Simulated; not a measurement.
# TeCa, r2SCAN: a self-consistent calculation at fixed positions

Program: an electronic-structure code (development build), plane waves with its own PAW datasets. The cell is a crystal's, with a point defect. It was generated, and needn't be a real material.

## Input

Lengths are in Å, energies in eV and positions fractional. Keys for the starting density, mixing and convergence are left out.

```yaml
crystal:
  lattice:
    - [-0.116376, 3.112123, 3.158239]
    - [3.129572, -0.032253, 3.074117]
    - [3.186224, 3.084653, -0.088906]
  atoms:
    - { symbol: Te, position: [0.954555, 0.072329, 0.974435] }
    - { symbol: Ca, position: [0.493025, 0.510544, 0.48368] }
kpoints:
  mp_grid: { grid: [5, 5, 5], shift: [0.0, 0.5, 0.0] }
magnetization:
  spin_polarized: false
scf:
  occupations: { method: gaussian, width: 0.0397 }
  lower_state_search: "off"
hamiltonian:
  pseudopotentials: { kind: paw }
  xc: r2scan
basis:
  ecutwfc: 500
```

## Result

- Free energy: -8820.2353 eV per cell, -4410.1177 eV per atom (its zero depends on the PAW datasets)
- Energy extrapolated to zero smearing: -8820.2353 eV per cell
- Valence electrons: 26
- k-points at the start of the run: 63
- Spin: not polarised

Electrons near each atom are the smooth valence density's integral over a sphere (radii in Å: Te 1.40, Ca 1.40). The spheres may overlap, only waves up to 11 Å⁻¹ are summed, and the values aren't ionic charges.

| Atom | Electrons |
|---|---|
| Te 1 | 14.29 |
| Ca 2 | 8.39 |

Long-wave Fourier components of the smooth valence density, as its integral over the cell times exp(-iG·r), in electrons:

| h k l | d, Å | Re | Im |
|---|---|---|---|
| 1 0 0 | 3.737 | 4.25 | 2.90 |
| 0 0 1 | 3.695 | 4.55 | 1.12 |
| 0 1 0 | 3.611 | 3.45 | -4.41 |
| 1 1 1 | 3.562 | 4.53 | -0.60 |
| 0 1 1 | 3.212 | 15.5 | -2.69 |
| 1 1 0 | 3.157 | 15.5 | -1.79 |
| 1 0 1 | 3.114 | 14.5 | 5.04 |
| 1 0 -1 | 2.315 | 11.4 | 0.63 |
| 1 -1 0 | 2.257 | 9.31 | 5.13 |
| 0 1 -1 | 2.220 | 9.61 | -4.61 |
| 1 1 2 | 2.215 | 10.7 | 1.78 |
| 2 1 1 | 2.215 | 10.6 | 2.36 |
| 1 2 1 | 2.193 | 10.1 | -2.93 |
| 1 -1 -1 | 1.968 | 1.29 | 3.13 |

This state isn't known to be the ground state.
